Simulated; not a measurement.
# PrC, r2SCAN: a self-consistent calculation at fixed positions

Program: an electronic-structure code (development build), plane waves with its own PAW datasets. The cell is a known structure type with other elements put in, at an estimated volume. It was generated, and needn't be a real material.

## Input

Lengths are in Å, energies in eV and positions fractional. Keys for the starting density, mixing and convergence are left out.

```yaml
crystal:
  lattice:
    - [4.060568, 0.0, 0.0]
    - [0.0, 4.060568, 0.0]
    - [0.0, 0.0, 4.060568]
  atoms:
    - { symbol: Pr, position: [0.0, 0.0, 0.0] }
    - { symbol: C, position: [0.5, 0.5, 0.5] }
kpoints:
  mp_grid: { grid: [5, 5, 5], shift: [0.0, 0.0, 0.0] }
magnetization:
  spin_polarized: false
scf:
  occupations: { method: fermi_dirac }
  lower_state_search: standard
hamiltonian:
  pseudopotentials: { kind: paw }
  xc: r2scan
basis:
  ecutwfc: 500
```

## Result

- Free energy: -7194.3585 eV per cell, -3597.1792 eV per atom (its zero depends on the PAW datasets)
- Energy extrapolated to zero smearing: -7194.1655 eV per cell
- Valence electrons: 17
- k-points at the start of the run: 63 (the crystal's symmetry wasn't imposed)
- Spin: not polarised

Electrons near each atom are the smooth valence density's integral over a sphere (radii in Å: Pr 1.40, C 1.06). The spheres may overlap, only waves up to 11 Å⁻¹ are summed, and the values aren't ionic charges.

| Atom | Electrons |
|---|---|
| Pr 1 | 10.18 |
| C 2 | 3.06 |

Long-wave Fourier components of the smooth valence density, as its integral over the cell times exp(-iG·r), in electrons:

| h k l | d, Å | Re | Im |
|---|---|---|---|
| 0 0 1 | 4.061 | 4.62 | 0.00 |
| 0 1 0 | 4.061 | 4.62 | 0.00 |
| 1 0 0 | 4.061 | 4.62 | 0.00 |
| 0 1 1 | 2.871 | 7.39 | 0.00 |
| 0 1 -1 | 2.871 | 7.38 | 0.00 |
| 1 0 1 | 2.871 | 7.39 | 0.00 |
| 1 0 -1 | 2.871 | 7.38 | 0.00 |
| 1 1 0 | 2.871 | 7.39 | 0.00 |
| 1 -1 0 | 2.871 | 7.38 | 0.00 |
| 1 1 1 | 2.344 | 2.48 | 0.00 |
| 1 1 -1 | 2.344 | 2.47 | 0.00 |
| 1 -1 1 | 2.344 | 2.47 | 0.00 |
| 1 -1 -1 | 2.344 | 2.47 | 0.00 |
| 0 0 2 | 2.030 | 3.63 | 0.00 |

This state isn't known to be the ground state.
